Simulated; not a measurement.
# Rh4Ga4Sc4, PBE: a self-consistent calculation at fixed positions

Program: an electronic-structure code (development build), plane waves with its own PAW datasets. The cell is a known structure type with other elements put in, then strained and with its atoms displaced. It was generated, and needn't be a real material.

## Input

Lengths are in Å, energies in eV and positions fractional. Keys for the starting density, mixing and convergence are left out.

```yaml
crystal:
  lattice:
    - [6.601426, -0.057509, -0.016524]
    - [-0.03376, 3.668532, 0.096601]
    - [-0.018874, 0.187963, 7.66868]
  atoms:
    - { symbol: Rh, position: [0.138773, 0.253826, 0.583262] }
    - { symbol: Rh, position: [0.369728, 0.743687, 0.05944] }
    - { symbol: Rh, position: [0.654602, 0.240168, 0.958658] }
    - { symbol: Rh, position: [0.855263, 0.75436, 0.431931] }
    - { symbol: Ga, position: [0.770647, 0.238035, 0.635772] }
    - { symbol: Ga, position: [0.752617, 0.74813, 0.114382] }
    - { symbol: Ga, position: [0.270377, 0.268586, 0.880318] }
    - { symbol: Ga, position: [0.236674, 0.748504, 0.368354] }
    - { symbol: Sc, position: [0.015267, 0.255175, 0.177654] }
    - { symbol: Sc, position: [0.476185, 0.733934, 0.667392] }
    - { symbol: Sc, position: [0.517351, 0.245805, 0.329878] }
    - { symbol: Sc, position: [0.967038, 0.724601, 0.833687] }
kpoints:
  mp_grid: { grid: [3, 5, 3], shift: [0.5, 0.5, 0.0] }
magnetization:
  spin_polarized: false
scf:
  occupations: { method: gaussian, width: 0.0161 }
  lower_state_search: "off"
hamiltonian:
  pseudopotentials: { kind: paw }
  xc: pbe
basis:
  ecutwfc: 420
```

## Result

- Free energy: -49294.2856 eV per cell, -4107.8571 eV per atom (its zero depends on the PAW datasets)
- Energy extrapolated to zero smearing: -49294.2849 eV per cell
- Valence electrons: 164
- k-points at the start of the run: 23
- Spin: not polarised

Electrons near each atom are the smooth valence density's integral over a sphere (radii in Å: Rh 1.40, Ga 1.40, Sc 1.40). The spheres may overlap, only waves up to 11 Å⁻¹ are summed, and the values aren't ionic charges.

| Atom | Electrons |
|---|---|
| Rh 1 | 16.47 |
| Rh 2 | 16.53 |
| Rh 3 | 16.64 |
| Rh 4 | 16.46 |
| Ga 5 | 12.65 |
| Ga 6 | 13.01 |
| Ga 7 | 12.73 |
| Ga 8 | 12.59 |
| Sc 9 | 9.77 |
| Sc 10 | 9.66 |
| Sc 11 | 9.68 |
| Sc 12 | 9.78 |

Long-wave Fourier components of the smooth valence density, as its integral over the cell times exp(-iG·r), in electrons:

| h k l | d, Å | Re | Im |
|---|---|---|---|
| 0 0 1 | 7.661 | 3.36 | -0.27 |
| 1 0 0 | 6.601 | 1.31 | 2.54 |
| 1 0 -1 | 5.011 | -20.1 | 0.76 |
| 1 0 1 | 4.990 | -17.3 | 3.66 |
| 0 0 2 | 3.830 | 18.5 | -3.18 |
| 0 1 0 | 3.665 | -2.30 | 0.01 |
| 0 1 1 | 3.373 | 19.6 | -2.09 |
| 1 0 -2 | 3.319 | -13.4 | 3.90 |
| 1 0 2 | 3.307 | 5.72 | 3.43 |
| 2 0 0 | 3.300 | -21.3 | 6.23 |
| 0 1 -1 | 3.243 | -22.3 | 0.96 |
| 1 -1 0 | 3.228 | -0.36 | 3.98 |
| 1 1 0 | 3.180 | -0.87 | 2.18 |
| 2 0 -1 | 3.036 | -8.06 | 3.34 |

This state isn't known to be the ground state.
